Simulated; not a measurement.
# Rh2Ti2, r2SCAN: a self-consistent calculation at fixed positions

Program: an electronic-structure code (development build), plane waves with its own PAW datasets. The cell is disordered. It was generated, and needn't be a real material.

## Input

Lengths are in Å, energies in eV and positions fractional. Keys for the starting density, mixing and convergence are left out.

```yaml
crystal:
  lattice:
    - [4.523418, -0.134512, 0.881777]
    - [0.032623, 4.343953, -0.253404]
    - [0.292986, -0.490448, 3.170224]
  atoms:
    - { symbol: Rh, position: [0.621881, 0.691086, 0.265104] }
    - { symbol: Rh, position: [0.510974, 0.103894, 0.937672] }
    - { symbol: Ti, position: [0.190461, 0.526943, 0.871057] }
    - { symbol: Ti, position: [0.052337, 0.976019, 0.546573] }
kpoints:
  mp_grid: { grid: [4, 4, 6], shift: [0.5, 0.5, 0.5] }
magnetization:
  spin_polarized: false
scf:
  occupations: { method: fermi_dirac }
  lower_state_search: "off"
hamiltonian:
  pseudopotentials: { kind: paw }
  xc: r2scan
basis:
  ecutwfc: 500
```

## Result

- Free energy: -17839.1150 eV per cell, -4459.7787 eV per atom (its zero depends on the PAW datasets)
- Energy extrapolated to zero smearing: -17839.0331 eV per cell
- Valence electrons: 58
- k-points at the start of the run: 48
- Spin: not polarised

Electrons near each atom are the smooth valence density's integral over a sphere (radii in Å: Rh 1.40, Ti 1.40). The spheres may overlap, only waves up to 11 Å⁻¹ are summed, and the values aren't ionic charges.

| Atom | Electrons |
|---|---|
| Rh 1 | 16.64 |
| Rh 2 | 16.68 |
| Ti 3 | 11.26 |
| Ti 4 | 11.26 |

Long-wave Fourier components of the smooth valence density, as its integral over the cell times exp(-iG·r), in electrons:

| h k l | d, Å | Re | Im |
|---|---|---|---|
| 1 0 0 | 4.422 | -11.2 | -1.32 |
| 0 1 0 | 4.254 | 5.81 | 7.29 |
| 1 1 0 | 3.109 | -6.66 | 3.14 |
| 1 -1 0 | 3.024 | 3.47 | 1.41 |
| 0 0 1 | 3.023 | 6.97 | 0.76 |
| 1 0 1 | 2.905 | -1.16 | 4.88 |
| 0 1 -1 | 2.749 | -13.7 | -10.3 |
| 1 -1 1 | 2.632 | -13.1 | -10.8 |
| 0 1 1 | 2.253 | 5.40 | -2.40 |
| 1 0 -1 | 2.221 | -19.5 | -7.36 |
| 1 1 1 | 2.219 | -23.5 | 11.5 |
| 2 0 0 | 2.211 | 8.09 | -15.7 |
| 0 2 0 | 2.127 | 6.32 | -12.1 |
| 1 1 -1 | 2.119 | 1.46 | 8.03 |

This state isn't known to be the ground state.
